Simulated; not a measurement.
# NiSe2, PBE: a self-consistent calculation at fixed positions

Program: an electronic-structure code (development build), plane waves with its own PAW datasets. The cell is a known structure type with other elements put in, at an estimated volume. It was generated, and needn't be a real material.

## Input

Lengths are in Å, energies in eV and positions fractional. Keys for the starting density, mixing and convergence are left out.

```yaml
crystal:
  lattice:
    - [1.831663, 3.172532, 0.0]
    - [-1.831663, 3.172532, 0.0]
    - [0.0, 0.0, 5.209631]
  atoms:
    - { symbol: Ni, position: [0.0, 0.0, 0.0] }
    - { symbol: Se, position: [0.3333, 0.3334, 0.227] }
    - { symbol: Se, position: [0.6667, 0.6666, 0.773] }
kpoints:
  mp_grid: { grid: [6, 6, 4], shift: [0.0, 0.0, 0.5] }
magnetization:
  spin_polarized: false
scf:
  occupations: { method: fermi_dirac, width: 0.0729 }
  lower_state_search: "off"
hamiltonian:
  pseudopotentials: { kind: paw }
  xc: pbe
basis:
  ecutwfc: 420
```

## Result

- Free energy: -16778.6664 eV per cell, -5592.8888 eV per atom (its zero depends on the PAW datasets)
- Energy extrapolated to zero smearing: -16778.6553 eV per cell
- Valence electrons: 50
- k-points at the start of the run: 42
- Spin: not polarised

Electrons near each atom are the smooth valence density's integral over a sphere (radii in Å: Ni 1.38, Se 1.40). The spheres may overlap, only waves up to 11 Å⁻¹ are summed, and the values aren't ionic charges.

| Atom | Electrons |
|---|---|
| Ni 1 | 17.85 |
| Se 2 | 14.92 |
| Se 3 | 14.92 |

Long-wave Fourier components of the smooth valence density, as the integral over the cell of the density times exp(-iG·r), in electrons:

| h k l | d, Å | Re | Im |
|---|---|---|---|
| 0 0 1 | 5.210 | 20.2 | 0.00 |
| 0 1 0 | 3.172 | 2.73 | 0.00 |
| 1 1 0 | 3.172 | 2.75 | 0.00 |
| 1 0 0 | 3.172 | 2.75 | 0.00 |
| 0 1 1 | 2.710 | -5.90 | 0.00 |
| 0 1 -1 | 2.710 | 28.7 | 0.00 |
| 1 1 1 | 2.710 | 28.7 | 0.00 |
| 1 1 -1 | 2.710 | -5.91 | 0.00 |
| 1 0 1 | 2.710 | -5.91 | 0.00 |
| 1 0 -1 | 2.710 | 28.7 | 0.00 |
| 0 0 2 | 2.605 | -6.21 | 0.00 |
| 0 1 2 | 2.013 | 14.1 | 0.00 |
| 0 1 -2 | 2.013 | 21.9 | 0.00 |
| 1 0 2 | 2.013 | 14.1 | 0.00 |

This state isn't known to be the ground state. Spin polarisation was switched off, and a magnetic state may lie much lower.
